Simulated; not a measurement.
# Pr7S8, PBE: a self-consistent calculation at fixed positions

Program: an electronic-structure code (development build), plane waves with its own PAW datasets. The cell is a crystal's, with a point defect. It was generated, and needn't be a real material.

## Input

Lengths are in Å, energies in eV and positions fractional. Keys for the starting density, mixing and convergence are left out.

```yaml
crystal:
  lattice:
    - [-0.100133, 5.309711, 5.759332]
    - [5.70212, -0.110222, 5.769421]
    - [5.752226, -0.039939, -5.819526]
  atoms:
    - { symbol: Pr, position: [0.000438, 0.008953, 0.011841] }
    - { symbol: Pr, position: [0.961756, 0.552871, 0.942846] }
    - { symbol: Pr, position: [0.472471, 0.047204, 0.983441] }
    - { symbol: Pr, position: [0.029558, 0.952932, 0.545521] }
    - { symbol: Pr, position: [0.519095, 0.482072, 0.007087] }
    - { symbol: Pr, position: [0.013542, 0.501176, 0.508101] }
    - { symbol: Pr, position: [0.508153, 0.012343, 0.504146] }
    - { symbol: S, position: [0.465821, 0.250214, 0.260563] }
    - { symbol: S, position: [0.481433, 0.763581, 0.225468] }
    - { symbol: S, position: [0.994894, 0.2551, 0.203207] }
    - { symbol: S, position: [0.492877, 0.24912, 0.735258] }
    - { symbol: S, position: [0.96682, 0.762007, 0.244425] }
    - { symbol: S, position: [0.484344, 0.737357, 0.719339] }
    - { symbol: S, position: [0.968266, 0.25286, 0.753992] }
    - { symbol: S, position: [0.005526, 0.730255, 0.736672] }
kpoints:
  mp_grid: { grid: [4, 3, 3], shift: [0.0, 0.0, 0.0] }
magnetization:
  spin_polarized: false
scf:
  occupations: { method: fermi_dirac }
  lower_state_search: "off"
hamiltonian:
  pseudopotentials: { kind: paw }
  xc: pbe
basis:
  ecutwfc: 420
```

## Result

- Free energy: -55782.2547 eV per cell, -3718.8170 eV per atom (its zero depends on the PAW datasets)
- Energy extrapolated to zero smearing: -55780.8585 eV per cell
- Valence electrons: 139
- k-points at the start of the run: 19
- Spin: not polarised

Electrons near each atom are the smooth valence density's integral over a sphere (radii in Å: Pr 1.40, S 1.32). The spheres may overlap, only waves up to 11 Å⁻¹ are summed, and the values aren't ionic charges.

| Atom | Electrons |
|---|---|
| Pr 1 | 10.60 |
| Pr 2 | 10.60 |
| Pr 3 | 10.51 |
| Pr 4 | 10.61 |
| Pr 5 | 10.52 |
| Pr 6 | 10.55 |
| Pr 7 | 10.58 |
| S 8 | 5.45 |
| S 9 | 5.43 |
| S 10 | 5.55 |
| S 11 | 5.57 |
| S 12 | 5.43 |
| S 13 | 5.51 |
| S 14 | 5.40 |
| S 15 | 5.76 |

Long-wave Fourier components of the smooth valence density, as its integral over the cell times exp(-iG·r), in electrons:

| h k l | d, Å | Re | Im |
|---|---|---|---|
| 0 1 0 | 6.549 | 9.77 | 0.87 |
| 1 0 -1 | 6.529 | -7.55 | -1.35 |
| 0 0 1 | 6.464 | 10.5 | 7.57 |
| 1 1 0 | 6.373 | -10.7 | 5.09 |
| 1 1 -1 | 5.794 | 12.0 | -3.14 |
| 0 1 1 | 5.725 | -9.66 | -6.74 |
| 1 0 0 | 5.343 | 9.22 | -0.69 |
| 1 0 -2 | 4.091 | 6.64 | 1.51 |
| 1 2 0 | 4.054 | 7.22 | 2.45 |
| 1 -1 -1 | 3.961 | 8.08 | 0.98 |
| 0 1 -1 | 3.953 | -5.18 | -2.34 |
| 2 1 -1 | 3.903 | -7.29 | -1.10 |
| 1 1 1 | 3.854 | 7.49 | -4.11 |
| 1 2 -1 | 3.476 | -8.39 | -8.10 |

This state isn't known to be the ground state.
